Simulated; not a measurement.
# In2Si2O7, PBE: a self-consistent calculation at fixed positions

Program: an electronic-structure code (development build), plane waves with its own PAW datasets. The cell is strained, with displaced atoms. It was generated, and needn't be a real material.

## Input

Lengths are in Å, energies in eV and positions fractional. Keys for the starting density, mixing and convergence are left out.

```yaml
crystal:
  lattice:
    - [3.164037, 4.192976, -0.0251]
    - [3.315221, -4.309404, 0.034035]
    - [1.024511, 0.013009, -4.670545]
  atoms:
    - { symbol: In, position: [0.307287, 0.689225, 0.008018] }
    - { symbol: In, position: [0.695183, 0.317362, 0.000202] }
    - { symbol: Si, position: [0.231011, 0.217508, 0.601411] }
    - { symbol: Si, position: [0.767436, 0.781236, 0.420603] }
    - { symbol: O, position: [0.995724, 0.984448, 0.497275] }
    - { symbol: O, position: [0.384465, 0.385741, 0.279875] }
    - { symbol: O, position: [0.622186, 0.610524, 0.730064] }
    - { symbol: O, position: [0.380247, 0.088792, 0.784459] }
    - { symbol: O, position: [0.919559, 0.610223, 0.233411] }
    - { symbol: O, position: [0.608208, 0.918554, 0.219243] }
    - { symbol: O, position: [0.07794, 0.38752, 0.777709] }
kpoints:
  mp_grid: { grid: [4, 4, 4], shift: [0.5, 0.0, 0.0] }
magnetization:
  spin_polarized: false
scf:
  occupations: { method: fermi_dirac, width: 0.0132 }
  lower_state_search: "off"
hamiltonian:
  pseudopotentials: { kind: paw }
  xc: pbe
basis:
  ecutwfc: 420
```

## Result

- Free energy: -16445.2543 eV per cell, -1495.0231 eV per atom (its zero depends on the PAW datasets)
- Energy extrapolated to zero smearing: -16445.2543 eV per cell
- Valence electrons: 76
- k-points at the start of the run: 32
- Spin: not polarised

Electrons near each atom are the smooth valence density's integral over a sphere (radii in Å: In 1.40, Si 1.40, O 0.95). The spheres may overlap, only waves up to 11 Å⁻¹ are summed, and the values aren't ionic charges.

| Atom | Electrons |
|---|---|
| In 1 | 11.61 |
| In 2 | 11.69 |
| Si 3 | 7.60 |
| Si 4 | 7.89 |
| O 5 | 6.04 |
| O 6 | 5.87 |
| O 7 | 5.91 |
| O 8 | 5.96 |
| O 9 | 5.86 |
| O 10 | 5.87 |
| O 11 | 5.88 |

Long-wave Fourier components of the smooth valence density, as its integral over the cell times exp(-iG·r), in electrons:

| h k l | d, Å | Re | Im |
|---|---|---|---|
| 0 1 0 | 5.170 | -9.00 | 0.34 |
| 1 0 0 | 4.986 | -7.62 | 0.16 |
| 0 0 1 | 4.672 | 12.8 | -0.42 |
| 1 -1 0 | 4.249 | -1.28 | -1.12 |
| 0 1 1 | 3.793 | -3.53 | -0.66 |
| 1 0 1 | 3.754 | -4.89 | 0.14 |
| 0 1 -1 | 3.211 | -15.7 | -0.50 |
| 1 -1 1 | 3.165 | -19.5 | 1.31 |
| 1 1 0 | 3.164 | 0.84 | -0.12 |
| 1 0 -1 | 3.144 | -14.4 | -0.64 |
| 1 -1 -1 | 3.122 | -20.8 | -0.53 |
| 1 1 1 | 2.925 | 20.8 | -1.96 |
| 1 -2 0 | 2.623 | 9.33 | 0.12 |
| 0 2 0 | 2.585 | 0.46 | 1.04 |

This state isn't known to be the ground state.
